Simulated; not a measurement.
# YBi, a composed functional: a self-consistent calculation at fixed positions

Program: an electronic-structure code (development build), plane waves with its own PAW datasets. The cell is a known structure type with other elements put in, at an estimated volume. It was generated, and needn't be a real material.

## Input

Lengths are in Å, energies in eV and positions fractional. Keys for the starting density, mixing and convergence are left out.

```yaml
crystal:
  lattice:
    - [3.751396, 0.0, 0.0]
    - [0.0, 3.751396, 0.0]
    - [0.0, 0.0, 3.751396]
  atoms:
    - { symbol: "Y", position: [0.5, 0.5, 0.5] }
    - { symbol: Bi, position: [0.0, 0.0, 0.0] }
kpoints:
  mp_grid: { grid: [5, 5, 5], shift: [0.0, 0.0, 0.0] }
magnetization:
  spin_polarized: false
scf:
  occupations: { method: fermi_dirac, width: 0.0901 }
  lower_state_search: "off"
hamiltonian:
  pseudopotentials: { kind: paw }
  xc: { exchange: { slater: 0.79, b88: 0.21 }, correlation: pbe }
basis:
  ecutwfc: 420
```

## Result

- Free energy: -15820.1272 eV per cell, -7910.0636 eV per atom (its zero depends on the PAW datasets)
- Energy extrapolated to zero smearing: -15820.0918 eV per cell
- Valence electrons: 26
- k-points at the start of the run: 10
- Spin: not polarised

Electrons near each atom are the smooth valence density's integral over a sphere (radii in Å: Y 1.40, Bi 1.40). The spheres may overlap, only waves up to 11 Å⁻¹ are summed, and the values aren't ionic charges.

| Atom | Electrons |
|---|---|
| Y 1 | 8.90 |
| Bi 2 | 13.02 |

Long-wave Fourier components of the smooth valence density, as the integral over the cell of the density times exp(-iG·r), in electrons:

| h k l | d, Å | Re | Im |
|---|---|---|---|
| 0 0 1 | 3.751 | 3.22 | 0.00 |
| 0 1 0 | 3.751 | 3.22 | 0.00 |
| 1 0 0 | 3.751 | 3.22 | 0.00 |
| 0 1 1 | 2.653 | 11.3 | 0.00 |
| 0 1 -1 | 2.653 | 11.3 | 0.00 |
| 1 0 1 | 2.653 | 11.3 | 0.00 |
| 1 0 -1 | 2.653 | 11.3 | 0.00 |
| 1 1 0 | 2.653 | 11.3 | 0.00 |
| 1 -1 0 | 2.653 | 11.3 | 0.00 |
| 1 1 1 | 2.166 | 1.64 | 0.00 |
| 1 1 -1 | 2.166 | 1.64 | 0.00 |
| 1 -1 1 | 2.166 | 1.64 | 0.00 |
| 1 -1 -1 | 2.166 | 1.64 | 0.00 |
| 0 0 2 | 1.876 | 6.24 | 0.00 |

This state isn't known to be the ground state.
